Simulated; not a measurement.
# Sb2, PBE: a self-consistent calculation at fixed positions

Program: an electronic-structure code (development build), plane waves with its own PAW datasets. The cell matches entry 9013464 of the Crystallography Open Database, at 1.042 times its volume per atom.

## Input

Lengths are in Å, energies in eV and positions fractional. Keys for the starting density, mixing and convergence are left out.

```yaml
crystal:
  lattice:
    - [4.35910202, 0.0, 0.0]
    - [-2.17955101, 3.77509692, 0.0]
    - [0.0, 0.0, 11.40747446]
  atoms:
    - { symbol: Sb, position: [0.33333, 0.66667, 0.25] }
    - { symbol: Sb, position: [0.66666, 0.33333, 0.75] }
kpoints:
  mp_grid: { grid: [5, 5, 2], shift: [0.0, 0.0, 0.0] }
magnetization:
  spin_polarized: false
scf:
  occupations: { method: fermi_dirac, width: 0.057 }
  lower_state_search: "off"
hamiltonian:
  pseudopotentials: { kind: paw }
  xc: pbe
basis:
  ecutwfc: 420
```

## Result

- Free energy: -12963.9622 eV per cell, -6481.9811 eV per atom (its zero depends on the PAW datasets)
- Energy extrapolated to zero smearing: -12963.9181 eV per cell
- Valence electrons: 30
- k-points at the start of the run: 10
- Spin: not polarised

Electrons near each atom are the smooth valence density's integral over a sphere (radii in Å: Sb 1.40). The spheres may overlap, only waves up to 11 Å⁻¹ are summed, and the values aren't ionic charges.

| Atom | Electrons |
|---|---|
| Sb 1 | 12.71 |
| Sb 2 | 12.71 |

Long-wave Fourier components of the smooth valence density, as its integral over the cell times exp(-iG·r), in electrons:

| h k l | d, Å | Re | Im |
|---|---|---|---|
| 0 0 2 | 5.704 | -25.0 | 0.00 |
| 0 1 0 | 3.775 | -10.3 | 0.00 |
| 1 0 0 | 3.775 | -10.3 | 0.00 |
| 1 -1 0 | 3.775 | -10.3 | 0.00 |
| 0 1 1 | 3.584 | 17.3 | 0.00 |
| 0 1 -1 | 3.584 | -17.3 | 0.00 |
| 1 0 1 | 3.584 | -17.3 | 0.00 |
| 1 0 -1 | 3.584 | 17.3 | 0.00 |
| 1 -1 1 | 3.584 | 17.3 | 0.00 |
| 1 -1 -1 | 3.584 | -17.3 | 0.00 |
| 0 1 2 | 3.148 | 9.11 | 0.00 |
| 0 1 -2 | 3.148 | 9.11 | 0.00 |
| 1 0 2 | 3.148 | 9.11 | 0.00 |
| 1 0 -2 | 3.148 | 9.11 | 0.00 |

This state isn't known to be the ground state.
